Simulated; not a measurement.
# Cl4LuDy2, a composed functional: a self-consistent calculation at fixed positions

Program: an electronic-structure code (development build), plane waves with its own PAW datasets. The cell is a slab in vacuum. It was generated, and needn't be a real material.

## Input

Lengths are in Å, energies in eV and positions fractional. Keys for the starting density, mixing and convergence are left out.

```yaml
crystal:
  lattice:
    - [5.084962, 0.0, 0.0]
    - [2.435853, 8.48734, 0.0]
    - [0.0, 0.0, 21.0413196]
  atoms:
    - { symbol: Cl, position: [0.076771, 0.854555, 0.59603294] }
    - { symbol: Cl, position: [0.826394, 0.430552, 0.51972182] }
    - { symbol: Lu, position: [0.924411, 0.133701, 0.55617052] }
    - { symbol: Dy, position: [0.293111, 0.297723, 0.40396706] }
    - { symbol: Dy, position: [0.586472, 0.789592, 0.47231641] }
    - { symbol: Cl, position: [0.411569, 0.146899, 0.56276136] }
    - { symbol: Cl, position: [0.968302, 0.033279, 0.44129289] }
kpoints:
  mp_grid: { grid: [4, 2, 1], shift: [0.0, 0.5, 0.0] }
magnetization:
  spin_polarized: false
scf:
  occupations: { method: fermi_dirac }
  lower_state_search: "off"
hamiltonian:
  pseudopotentials: { kind: paw }
  xc:
    exchange: { pbe: { weight: 1.0, kappa: 0.882, mu: 0.1639 } }
    correlation: pbesol
efield:
  axis: 3
  dipole_correction: true
basis:
  ecutwfc: 420
```

## Result

- Free energy: -40053.9348 eV per cell, -5721.9907 eV per atom (its zero depends on the PAW datasets)
- Energy extrapolated to zero smearing: -40053.0500 eV per cell
- Valence electrons: 93
- k-points at the start of the run: 4
- Spin: not polarised

Electrons near each atom are the smooth valence density's integral over a sphere (radii in Å: Cl 1.28, Lu 1.40, Dy 1.40). The spheres may overlap, only waves up to 11 Å⁻¹ are summed, and the values aren't ionic charges.

| Atom | Electrons |
|---|---|
| Cl 1 | 6.20 |
| Cl 2 | 6.19 |
| Lu 3 | 22.93 |
| Dy 4 | 17.78 |
| Dy 5 | 17.79 |
| Cl 6 | 6.29 |
| Cl 7 | 6.20 |

Long-wave Fourier components of the smooth valence density, as its integral over the cell times exp(-iG·r), in electrons:

| h k l | d, Å | Re | Im |
|---|---|---|---|
| 0 0 1 | 21.041 | -84.2 | -1.14 |
| 0 0 2 | 10.521 | 61.2 | 0.60 |
| 0 1 0 | 8.487 | 22.9 | -21.1 |
| 0 1 1 | 7.871 | -23.2 | 25.8 |
| 0 1 -1 | 7.871 | -19.2 | 9.10 |
| 0 0 3 | 7.014 | -31.8 | 2.06 |
| 0 1 2 | 6.606 | 17.0 | -21.9 |
| 0 1 -2 | 6.606 | 16.2 | 5.93 |
| 0 1 3 | 5.407 | -3.83 | 10.9 |
| 0 1 -3 | 5.407 | -16.1 | -19.2 |
| 0 0 4 | 5.260 | 5.01 | -5.92 |
| 1 0 0 | 4.888 | 8.61 | 2.77 |
| 1 1 0 | 4.854 | -0.43 | -11.3 |
| 1 0 1 | 4.761 | -15.7 | 5.21 |

This state isn't known to be the ground state.
